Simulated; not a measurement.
# Ti5Gd, PBE +U: a self-consistent calculation at fixed positions

Program: an electronic-structure code (development build), plane waves with its own PAW datasets. The cell is a known structure type with other elements put in, at an estimated volume. It was generated, and needn't be a real material.

## Input

Lengths are in Å, energies in eV and positions fractional. Keys for the starting density, mixing and convergence are left out.

```yaml
crystal:
  lattice:
    - [5.41388938, 0.0, 0.0]
    - [-2.7069452, 4.6885689, 0.0]
    - [0.0, 0.0, 4.27924156]
  atoms:
    - { symbol: Ti, position: [0.3333, 0.6667, 0.0] }
    - { symbol: Ti, position: [0.6666, 0.3333, 0.0] }
    - { symbol: Ti, position: [0.5, 0.0, 0.5] }
    - { symbol: Ti, position: [0.5, 0.5, 0.5] }
    - { symbol: Ti, position: [0.0, 0.5, 0.5] }
    - { symbol: Gd, position: [0.0, 0.0, 0.0] }
kpoints:
  mp_grid: { grid: [4, 4, 4], shift: [0.0, 0.0, 0.0] }
magnetization:
  spin_polarized: true
scf:
  occupations: { method: fermi_dirac }
hamiltonian:
  pseudopotentials: { kind: paw }
  xc: pbe
  hubbard:
    projectors: all-electron-ortho-atomic
    sites:
      - { species: Gd, l: f, u_eff: 2.0 }
      - { species: Ti, l: d, u_eff: 2.41 }
basis:
  ecutwfc: 420
```

## Result

- Free energy: -21815.9717 eV per cell, -3635.9953 eV per atom (its zero depends on the PAW datasets)
- Energy extrapolated to zero smearing: -21815.8448 eV per cell
- Valence electrons: 78
- k-points at the start of the run: 36 (the crystal's symmetry wasn't imposed)
- Spin: collinear
- Total spin moment of the cell: about -1.1 μB

Electrons near each atom are the smooth valence density's integral over a sphere (radii in Å: Ti 1.40, Gd 1.40). The spheres may overlap, only waves up to 11 Å⁻¹ are summed, and the values aren't ionic charges. The spin moments are the program's own, from other spheres that don't overlap.

| Atom | Electrons | Spin moment, μB |
|---|---|---|
| Ti 1 | 11.20 | 0.97 |
| Ti 2 | 11.20 | 0.97 |
| Ti 3 | 11.19 | 0.86 |
| Ti 4 | 11.19 | 0.86 |
| Ti 5 | 11.19 | 0.86 |
| Gd 6 | 15.85 | -7.11 |

Long-wave Fourier components of the smooth valence density, as its integral over the cell times exp(-iG·r), in electrons:

| h k l | d, Å | Re | Im |
|---|---|---|---|
| 0 1 0 | 4.689 | -5.19 | 0.00 |
| 1 -1 0 | 4.689 | -5.20 | 0.00 |
| 1 0 0 | 4.689 | -5.20 | 0.00 |
| 0 0 1 | 4.279 | 4.22 | 0.00 |
| 0 1 1 | 3.161 | 10.9 | 0.00 |
| 0 1 -1 | 3.161 | 10.9 | 0.00 |
| 1 -1 1 | 3.161 | 10.9 | 0.00 |
| 1 -1 -1 | 3.161 | 10.9 | 0.00 |
| 1 0 1 | 3.161 | 10.9 | 0.00 |
| 1 0 -1 | 3.161 | 10.9 | 0.00 |
| 1 -2 0 | 2.707 | 16.3 | 0.00 |
| 1 1 0 | 2.707 | 16.3 | 0.00 |
| 2 -1 0 | 2.707 | 16.3 | 0.01 |
| 0 2 0 | 2.344 | 19.6 | 0.00 |

This state isn't known to be the ground state.
